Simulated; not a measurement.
# Mn2V2F6, a composed functional: a self-consistent calculation at fixed positions

Program: an electronic-structure code (development build), plane waves with its own PAW datasets. The cell is a known structure type with other elements put in, at an estimated volume. It was generated, and needn't be a real material.

## Input

Lengths are in Å, energies in eV and positions fractional. Keys for the starting density, mixing and convergence are left out.

```yaml
crystal:
  lattice:
    - [2.76117774, 4.78249786, 0.0]
    - [-2.76117774, 4.78249786, 0.0]
    - [-2.76117774, 1.59416257, 4.84510667]
  atoms:
    - { symbol: Mn, position: [0.27616, 0.44768, 0.82848] }
    - { symbol: Mn, position: [0.77616, 0.44768, 0.32848] }
    - { symbol: V, position: [0.0, 0.0, 0.0] }
    - { symbol: V, position: [0.5, 0.0, 0.5] }
    - { symbol: F, position: [0.1235, 0.1558, 0.1902] }
    - { symbol: F, position: [0.7207, 0.9333, 0.1902] }
    - { symbol: F, position: [0.346, 0.5305, 0.1902] }
    - { symbol: F, position: [0.2207, 0.1558, 0.6902] }
    - { symbol: F, position: [0.846, 0.9333, 0.6902] }
    - { symbol: F, position: [0.6235, 0.5305, 0.6902] }
kpoints:
  mp_grid: { grid: [4, 5, 4], shift: [0.0, 0.5, 0.5] }
magnetization:
  spin_polarized: false
scf:
  occupations: { method: fermi_dirac, width: 0.1328 }
  lower_state_search: "off"
hamiltonian:
  pseudopotentials: { kind: paw }
  xc: { exchange: { rpbe: 0.68, rpw86: 0.32 }, correlation: pbe }
basis:
  ecutwfc: 420
```

## Result

- Free energy: -18528.8425 eV per cell, -1852.8843 eV per atom (its zero depends on the PAW datasets)
- Energy extrapolated to zero smearing: -18528.0457 eV per cell
- Valence electrons: 98
- k-points at the start of the run: 40
- Spin: not polarised

Electrons near each atom are the smooth valence density's integral over a sphere (radii in Å: Mn 1.40, V 1.40, F 0.96). The spheres may overlap, only waves up to 11 Å⁻¹ are summed, and the values aren't ionic charges.

| Atom | Electrons |
|---|---|
| Mn 1 | 13.98 |
| Mn 2 | 13.98 |
| V 3 | 12.30 |
| V 4 | 12.30 |
| F 5 | 6.72 |
| F 6 | 6.72 |
| F 7 | 6.72 |
| F 8 | 6.72 |
| F 9 | 6.72 |
| F 10 | 6.72 |

Long-wave Fourier components of the smooth valence density, as its integral over the cell times exp(-iG·r), in electrons:

| h k l | d, Å | Re | Im |
|---|---|---|---|
| 0 1 0 | 3.995 | 2.86 | -10.5 |
| 1 0 -1 | 3.995 | 2.86 | -10.5 |
| 1 1 1 | 3.995 | 2.86 | 10.5 |
| 1 0 1 | 2.893 | 26.9 | -14.2 |
| 0 1 2 | 2.893 | 26.9 | -14.2 |
| 1 1 -1 | 2.893 | 26.9 | 14.2 |
| 1 2 1 | 2.761 | 21.6 | 0.00 |
| 1 -1 -1 | 2.761 | 21.6 | 0.00 |
| 2 1 0 | 2.761 | 21.6 | 0.00 |
| 0 0 2 | 2.423 | -16.7 | -4.48 |
| 1 2 0 | 2.399 | -19.8 | 7.81 |
| 1 -1 0 | 2.399 | 19.8 | 7.81 |
| 1 -1 -2 | 2.399 | -19.8 | 7.81 |
| 2 1 1 | 2.399 | -19.8 | -7.81 |

This state isn't known to be the ground state.
